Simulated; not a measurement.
# Cu4Hg8Ti4, PBE: a self-consistent calculation at fixed positions

Program: an electronic-structure code (development build), plane waves with its own PAW datasets. The cell is strained, with displaced atoms. It was generated, and needn't be a real material.

## Input

Lengths are in Å, energies in eV and positions fractional. Keys for the starting density, mixing and convergence are left out.

```yaml
crystal:
  lattice:
    - [-3.17512, 0.005342, 3.115896]
    - [3.124171, -6.134277, 3.054262]
    - [3.122559, 6.14335, 3.074019]
  atoms:
    - { symbol: Cu, position: [0.016476, 0.248957, 0.752693] }
    - { symbol: Cu, position: [0.021011, 0.737091, 0.251783] }
    - { symbol: Cu, position: [0.517787, 0.254418, 0.254549] }
    - { symbol: Cu, position: [0.51163, 0.758353, 0.762561] }
    - { symbol: Hg, position: [0.000589, 0.372617, 0.115914] }
    - { symbol: Hg, position: [0.999098, 0.877161, 0.619962] }
    - { symbol: Hg, position: [0.524928, 0.368333, 0.626385] }
    - { symbol: Hg, position: [0.521914, 0.877883, 0.118588] }
    - { symbol: Hg, position: [0.996617, 0.004795, 0.997718] }
    - { symbol: Hg, position: [0.023713, 0.495419, 0.495758] }
    - { symbol: Hg, position: [0.535513, 0.002009, 0.506165] }
    - { symbol: Hg, position: [0.485222, 0.491934, 0.994467] }
    - { symbol: Ti, position: [0.994693, 0.12253, 0.374284] }
    - { symbol: Ti, position: [0.005507, 0.628138, 0.874601] }
    - { symbol: Ti, position: [0.489492, 0.120601, 0.886375] }
    - { symbol: Ti, position: [0.494006, 0.64613, 0.364661] }
kpoints:
  mp_grid: { grid: [4, 3, 3], shift: [0.5, 0.5, 0.0] }
magnetization:
  spin_polarized: false
scf:
  occupations: { method: fermi_dirac }
  lower_state_search: "off"
hamiltonian:
  pseudopotentials: { kind: paw }
  xc: pbe
basis:
  ecutwfc: 420
```

## Result

- Free energy: -146999.9645 eV per cell, -9187.4978 eV per atom (its zero depends on the PAW datasets)
- Energy extrapolated to zero smearing: -146999.8217 eV per cell
- Valence electrons: 284
- k-points at the start of the run: 18
- Spin: not polarised

Electrons near each atom are the smooth valence density's integral over a sphere (radii in Å: Cu 1.40, Hg 1.40, Ti 1.40). The spheres may overlap, only waves up to 11 Å⁻¹ are summed, and the values aren't ionic charges.

| Atom | Electrons |
|---|---|
| Cu 1 | 18.84 |
| Cu 2 | 18.86 |
| Cu 3 | 18.79 |
| Cu 4 | 18.81 |
| Hg 5 | 19.02 |
| Hg 6 | 18.99 |
| Hg 7 | 18.95 |
| Hg 8 | 18.96 |
| Hg 9 | 19.15 |
| Hg 10 | 19.02 |
| Hg 11 | 19.17 |
| Hg 12 | 19.11 |
| Ti 13 | 11.02 |
| Ti 14 | 10.99 |
| Ti 15 | 11.11 |
| Ti 16 | 11.07 |

Long-wave Fourier components of the smooth valence density, as its integral over the cell times exp(-iG·r), in electrons:

| h k l | d, Å | Re | Im |
|---|---|---|---|
| 0 0 1 | 7.132 | 3.00 | 0.98 |
| 0 1 0 | 7.118 | 1.83 | -2.00 |
| 0 1 -1 | 6.139 | -2.23 | -2.81 |
| 1 0 0 | 4.448 | 0.55 | 2.88 |
| 0 1 1 | 4.375 | 0.21 | 2.57 |
| 1 -1 0 | 3.801 | -3.78 | 8.00 |
| 1 0 -1 | 3.798 | -2.18 | -2.37 |
| 1 0 1 | 3.751 | -1.74 | -3.49 |
| 1 1 0 | 3.744 | -0.84 | 6.89 |
| 0 1 -2 | 3.710 | 6.21 | -0.68 |
| 0 2 -1 | 3.704 | 5.59 | -1.70 |
| 1 -1 1 | 3.606 | -1.15 | 28.7 |
| 1 1 -1 | 3.598 | -11.6 | -22.8 |
| 0 0 2 | 3.566 | -2.38 | -18.3 |

This state isn't known to be the ground state.
